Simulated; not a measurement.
# TmF6Pd, a composed functional +U: a self-consistent calculation at fixed positions

Program: an electronic-structure code (development build), plane waves with its own PAW datasets. The cell is a known structure type with other elements put in, then strained and with its atoms displaced. It was generated, and needn't be a real material.

## Input

Lengths are in Å, energies in eV and positions fractional. Keys for the starting density, mixing and convergence are left out.

```yaml
crystal:
  lattice:
    - [2.671526, 4.292534, 0.111974]
    - [-2.506059, 4.197002, -0.043639]
    - [-2.415397, 1.404124, 4.975063]
  atoms:
    - { symbol: Tm, position: [0.503246, 0.988615, 0.493594] }
    - { symbol: F, position: [0.248456, 0.857946, 0.779045] }
    - { symbol: F, position: [0.903816, 0.491303, 0.769595] }
    - { symbol: F, position: [0.624863, 0.131546, 0.801055] }
    - { symbol: F, position: [0.722182, 0.176901, 0.200658] }
    - { symbol: F, position: [0.088087, 0.547112, 0.201327] }
    - { symbol: F, position: [0.333602, 0.91368, 0.200646] }
    - { symbol: Pd, position: [0.996304, 0.007484, 0.991176] }
kpoints:
  mp_grid: { grid: [4, 5, 4], shift: [0.5, 0.0, 0.5] }
magnetization:
  spin_polarized: false
scf:
  occupations: { method: cold, width: 0.2485 }
hamiltonian:
  pseudopotentials: { kind: paw }
  xc:
    exchange: { pbe: { weight: 1.0, kappa: 1.217, mu: 0.2107 } }
    correlation: pbe
  hubbard:
    projectors: all-electron-ortho-atomic
    sites: [{ species: Tm, l: f, u_eff: 5.41 }]
basis:
  ecutwfc: 420
```

## Result

- Free energy: -24731.1964 eV per cell, -3091.3995 eV per atom (its zero depends on the PAW datasets)
- Energy extrapolated to zero smearing: -24731.1594 eV per cell
- Valence electrons: 83
- k-points at the start of the run: 40
- Spin: not polarised

Electrons near each atom are the smooth valence density's integral over a sphere (radii in Å: Tm 1.40, F 0.96, Pd 1.40). The spheres may overlap, only waves up to 11 Å⁻¹ are summed, and the values aren't ionic charges.

| Atom | Electrons |
|---|---|
| Tm 1 | 20.98 |
| F 2 | 6.79 |
| F 3 | 6.74 |
| F 4 | 6.75 |
| F 5 | 6.76 |
| F 6 | 6.75 |
| F 7 | 6.81 |
| Pd 8 | 18.44 |

Eigenvalues of the Hubbard occupation matrices (for one spin):

- Tm 1 4f: 0.23 0.99 1.00 1.00 1.00 1.00 1.00

Long-wave Fourier components of the smooth valence density, as its integral over the cell times exp(-iG·r), in electrons:

| h k l | d, Å | Re | Im |
|---|---|---|---|
| 0 0 1 | 5.034 | 5.50 | 0.49 |
| 1 0 0 | 4.373 | -2.55 | -0.10 |
| 0 1 1 | 4.128 | -3.07 | -3.06 |
| 1 1 0 | 4.070 | -3.26 | -0.55 |
| 0 1 0 | 3.835 | 34.7 | 0.03 |
| 1 0 -1 | 3.764 | 34.0 | -1.47 |
| 1 1 1 | 3.720 | 34.7 | 2.60 |
| 1 0 1 | 2.976 | 23.0 | 1.08 |
| 1 1 -1 | 2.801 | 23.2 | 1.22 |
| 0 1 2 | 2.792 | 24.0 | 3.85 |
| 1 -1 -1 | 2.584 | 11.2 | -3.22 |
| 0 1 -1 | 2.530 | -2.41 | -1.77 |
| 2 1 0 | 2.521 | 7.22 | -0.86 |
| 0 0 2 | 2.517 | -1.63 | -0.44 |

This state isn't known to be the ground state.
